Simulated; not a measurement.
# Cs2C2, r2SCANh: a self-consistent calculation at fixed positions

Program: an electronic-structure code (development build), plane waves with its own PAW datasets. The cell is a crystal's, with a point defect. It was generated, and needn't be a real material.

## Input

Lengths are in Å, energies in eV and positions fractional. Keys for the starting density, mixing and convergence are left out.

```yaml
crystal:
  lattice:
    - [2.715249, 4.748059, -0.027887]
    - [-2.769731, 4.779514, -0.039415]
    - [0.010859, -0.036605, 5.223812]
  atoms:
    - { symbol: Cs, position: [0.327677, 0.342459, 0.276831] }
    - { symbol: Cs, position: [0.655557, 0.671232, 0.724218] }
    - { symbol: C, position: [0.007305, 0.997105, 0.368321] }
    - { symbol: C, position: [0.004362, 0.993355, 0.617623] }
kpoints:
  mp_grid: { grid: [2, 2, 2], shift: [0, 0, 0] }
magnetization:
  spin_polarized: false
scf:
  occupations: { method: methfessel_paxton, width: 0.0262 }
hamiltonian:
  pseudopotentials: { kind: paw }
  xc: r2scanh
basis:
  ecutwfc: 500
```

## Result

The hybrid ran on the mesh above. Its free energy and density were then corrected to a 4×4×4 mesh, by adding the change that an r2SCAN run showed between the two meshes.

- Free energy: -11873.7139 eV per cell, -2968.4285 eV per atom (its zero depends on the PAW datasets)
- Valence electrons: 26
- k-points at the start of the run: 8
- Spin: not polarised

Electrons near each atom are the smooth valence density's integral over a sphere (radii in Å: Cs 1.40, C 1.06). The spheres may overlap, only waves up to 11 Å⁻¹ are summed, and the values aren't ionic charges.

| Atom | Electrons |
|---|---|
| Cs 1 | 6.69 |
| Cs 2 | 6.69 |
| C 3 | 4.04 |
| C 4 | 4.04 |

Long-wave Fourier components of the smooth valence density, as its integral over the cell times exp(-iG·r), in electrons:

| h k l | d, Å | Re | Im |
|---|---|---|---|
| 0 0 1 | 5.223 | -6.88 | -0.21 |
| 0 1 0 | 4.777 | 1.34 | 0.45 |
| 1 1 0 | 4.763 | 1.78 | -0.10 |
| 1 0 0 | 4.730 | 1.34 | -0.55 |
| 1 1 -1 | 3.544 | -10.1 | 0.11 |
| 0 1 -1 | 3.544 | 3.71 | -0.23 |
| 1 0 -1 | 3.512 | 3.63 | 0.70 |
| 0 1 1 | 3.507 | -9.88 | -0.01 |
| 1 0 1 | 3.500 | -9.85 | -0.31 |
| 1 1 1 | 3.495 | 3.59 | -0.10 |
| 1 2 0 | 2.762 | 9.18 | -0.06 |
| 1 -1 0 | 2.742 | 9.03 | 0.17 |
| 2 1 0 | 2.735 | 8.98 | 0.11 |
| 0 0 2 | 2.612 | -4.05 | 0.02 |

This state isn't known to be the ground state.
